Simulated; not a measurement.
# Ti2Os2, PBE: a self-consistent calculation at fixed positions

Program: an electronic-structure code (development build), plane waves with its own PAW datasets. The cell is strained, with displaced atoms. It was generated, and needn't be a real material.

## Input

Lengths are in Å, energies in eV and positions fractional. Keys for the starting density, mixing and convergence are left out.

```yaml
crystal:
  lattice:
    - [6.23147, -0.120391, 0.106805]
    - [-0.060195, 3.191779, -0.028375]
    - [0.053403, -0.028375, 3.160916]
  atoms:
    - { symbol: Ti, position: [0.21212, 0.583333, 0.546829] }
    - { symbol: Ti, position: [0.775742, 0.604176, 0.482502] }
    - { symbol: Os, position: [0.000616, 0.05934, 0.950216] }
    - { symbol: Os, position: [0.490714, 0.993263, 0.922485] }
kpoints:
  mp_grid: { grid: [3, 6, 6], shift: [0.5, 0.0, 0.0] }
magnetization:
  spin_polarized: false
scf:
  occupations: { method: fermi_dirac }
  lower_state_search: "off"
hamiltonian:
  pseudopotentials: { kind: paw }
  xc: pbe
basis:
  ecutwfc: 420
```

## Result

- Free energy: -27769.4392 eV per cell, -6942.3598 eV per atom (its zero depends on the PAW datasets)
- Energy extrapolated to zero smearing: -27769.4100 eV per cell
- Valence electrons: 56
- k-points at the start of the run: 56
- Spin: not polarised

Electrons near each atom are the smooth valence density's integral over a sphere (radii in Å: Ti 1.40, Os 1.40). The spheres may overlap, only waves up to 11 Å⁻¹ are summed, and the values aren't ionic charges.

| Atom | Electrons |
|---|---|
| Ti 1 | 11.48 |
| Ti 2 | 11.25 |
| Os 3 | 15.13 |
| Os 4 | 14.72 |

Long-wave Fourier components of the smooth valence density, as its integral over the cell times exp(-iG·r), in electrons:

| h k l | d, Å | Re | Im |
|---|---|---|---|
| 1 0 0 | 6.226 | 4.14 | -0.72 |
| 0 1 0 | 3.190 | 5.96 | 5.49 |
| 0 0 1 | 3.159 | 2.70 | 8.93 |
| 2 0 0 | 3.113 | 4.98 | -0.04 |
| 1 -1 0 | 2.883 | -2.09 | 1.93 |
| 1 0 1 | 2.856 | 0.93 | -1.81 |
| 1 1 0 | 2.796 | -3.58 | -2.05 |
| 1 0 -1 | 2.780 | -4.95 | 0.14 |
| 2 -1 0 | 2.271 | 20.4 | 9.23 |
| 0 1 -1 | 2.264 | 20.0 | -11.8 |
| 2 0 1 | 2.255 | 21.9 | 5.24 |
| 0 1 1 | 2.226 | 19.7 | -4.05 |
| 2 1 0 | 2.187 | 19.6 | -5.92 |
| 2 0 -1 | 2.181 | 19.7 | -2.53 |

This state isn't known to be the ground state.
